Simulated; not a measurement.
# F2S2Er2, PBE: a self-consistent calculation at fixed positions

Program: an electronic-structure code (development build), plane waves with its own PAW datasets. The cell is strained, with displaced atoms. It was generated, and needn't be a real material.

## Input

Lengths are in Å, energies in eV and positions fractional. Keys for the starting density, mixing and convergence are left out.

```yaml
crystal:
  lattice:
    - [3.727785, 0.006277, 0.021282]
    - [0.006277, 3.799589, -0.000196]
    - [0.038708, -0.000357, 6.808763]
  atoms:
    - { symbol: F, position: [0.702317, 0.23271, 0.003912] }
    - { symbol: F, position: [0.289309, 0.777246, 0.001423] }
    - { symbol: S, position: [0.237447, 0.240374, 0.66789] }
    - { symbol: S, position: [0.722687, 0.765056, 0.354096] }
    - { symbol: Er, position: [0.273305, 0.2347, 0.208966] }
    - { symbol: Er, position: [0.779555, 0.777489, 0.78018] }
kpoints:
  mp_grid: { grid: [5, 5, 3], shift: [0.0, 0.0, 0.0] }
magnetization:
  spin_polarized: false
scf:
  occupations: { method: fermi_dirac }
  lower_state_search: "off"
hamiltonian:
  pseudopotentials: { kind: paw }
  xc: pbe
basis:
  ecutwfc: 420
```

## Result

- Free energy: -27602.5863 eV per cell, -4600.4311 eV per atom (its zero depends on the PAW datasets)
- Energy extrapolated to zero smearing: -27602.0123 eV per cell
- Valence electrons: 70
- k-points at the start of the run: 38
- Spin: not polarised

Electrons near each atom are the smooth valence density's integral over a sphere (radii in Å: F 0.96, S 1.32, Er 1.40). The spheres may overlap, only waves up to 11 Å⁻¹ are summed, and the values aren't ionic charges.

| Atom | Electrons |
|---|---|
| F 1 | 6.78 |
| F 2 | 6.76 |
| S 3 | 5.38 |
| S 4 | 5.35 |
| Er 5 | 20.03 |
| Er 6 | 19.98 |

Long-wave Fourier components of the smooth valence density, as its integral over the cell times exp(-iG·r), in electrons:

| h k l | d, Å | Re | Im |
|---|---|---|---|
| 0 0 1 | 6.808 | 16.4 | 0.47 |
| 0 1 0 | 3.800 | 6.71 | -0.22 |
| 1 0 0 | 3.728 | -2.94 | -0.23 |
| 0 0 2 | 3.404 | -19.1 | -1.97 |
| 0 1 -1 | 3.318 | 26.8 | -2.54 |
| 0 1 1 | 3.318 | -22.4 | -0.38 |
| 1 0 1 | 3.285 | -27.2 | 4.21 |
| 1 0 -1 | 3.254 | 21.2 | -7.07 |
| 1 1 0 | 2.665 | -20.6 | 4.84 |
| 1 -1 0 | 2.656 | 20.2 | -3.36 |
| 0 1 -2 | 2.536 | 12.7 | -0.42 |
| 0 1 2 | 2.535 | -16.4 | 0.06 |
| 1 0 2 | 2.528 | -17.4 | 1.19 |
| 1 0 -2 | 2.500 | 10.7 | -1.70 |

This state isn't known to be the ground state.
